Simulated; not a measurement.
# W4Zr2, r2SCAN: a self-consistent calculation at fixed positions

Program: an electronic-structure code (development build), plane waves with its own PAW datasets. The cell matches entry 1539740 of the Crystallography Open Database, at 1.056 times its volume per atom.

## Input

Lengths are in Å, energies in eV and positions fractional. Keys for the starting density, mixing and convergence are left out.

```yaml
crystal:
  lattice:
    - [0.0, 3.876696, 3.876696]
    - [3.876696, 0.0, 3.876696]
    - [3.876696, 3.876696, 0.0]
  atoms:
    - { symbol: W, position: [0.625, 0.625, 0.625] }
    - { symbol: W, position: [0.125, 0.625, 0.625] }
    - { symbol: W, position: [0.625, 0.625, 0.125] }
    - { symbol: W, position: [0.625, 0.125, 0.625] }
    - { symbol: Zr, position: [0.0, 0.0, 0.0] }
    - { symbol: Zr, position: [0.25, 0.25, 0.25] }
kpoints:
  mp_grid: { grid: [4, 4, 4], shift: [0.0, 0.0, 0.0] }
magnetization:
  spin_polarized: false
scf:
  occupations: { method: cold, width: 0.0224 }
  lower_state_search: "off"
hamiltonian:
  pseudopotentials: { kind: paw }
  xc: r2scan
basis:
  ecutwfc: 500
```

## Result

- Free energy: -49979.9973 eV per cell, -8329.9996 eV per atom (its zero depends on the PAW datasets)
- Energy extrapolated to zero smearing: -49979.9973 eV per cell
- Valence electrons: 80
- k-points at the start of the run: 8
- Spin: not polarised

Electrons near each atom are the smooth valence density's integral over a sphere (radii in Å: W 1.40, Zr 1.40). The spheres may overlap, only waves up to 11 Å⁻¹ are summed, and the values aren't ionic charges.

| Atom | Electrons |
|---|---|
| W 1 | 12.52 |
| W 2 | 12.52 |
| W 3 | 12.52 |
| W 4 | 12.52 |
| Zr 5 | 9.87 |
| Zr 6 | 9.87 |

Long-wave Fourier components of the smooth valence density, as its integral over the cell times exp(-iG·r), in electrons:

| h k l | d, Å | Re | Im |
|---|---|---|---|
| 0 0 1 | 4.476 | -6.13 | 6.13 |
| 0 1 0 | 4.476 | -6.13 | 6.13 |
| 1 0 0 | 4.476 | -6.13 | 6.13 |
| 1 1 1 | 4.476 | -6.13 | -6.13 |
| 0 1 -1 | 2.741 | 10.5 | 0.00 |
| 1 0 -1 | 2.741 | 10.5 | 0.00 |
| 1 1 2 | 2.741 | 10.5 | 0.00 |
| 1 2 1 | 2.741 | 10.5 | 0.00 |
| 1 -1 0 | 2.741 | 10.5 | 0.00 |
| 2 1 1 | 2.741 | 10.5 | 0.00 |
| 1 1 -1 | 2.338 | 11.4 | -11.4 |
| 1 2 0 | 2.338 | 11.4 | 11.4 |
| 2 1 0 | 2.338 | 11.4 | 11.4 |
| 2 2 1 | 2.338 | 11.4 | -11.4 |

This state isn't known to be the ground state.
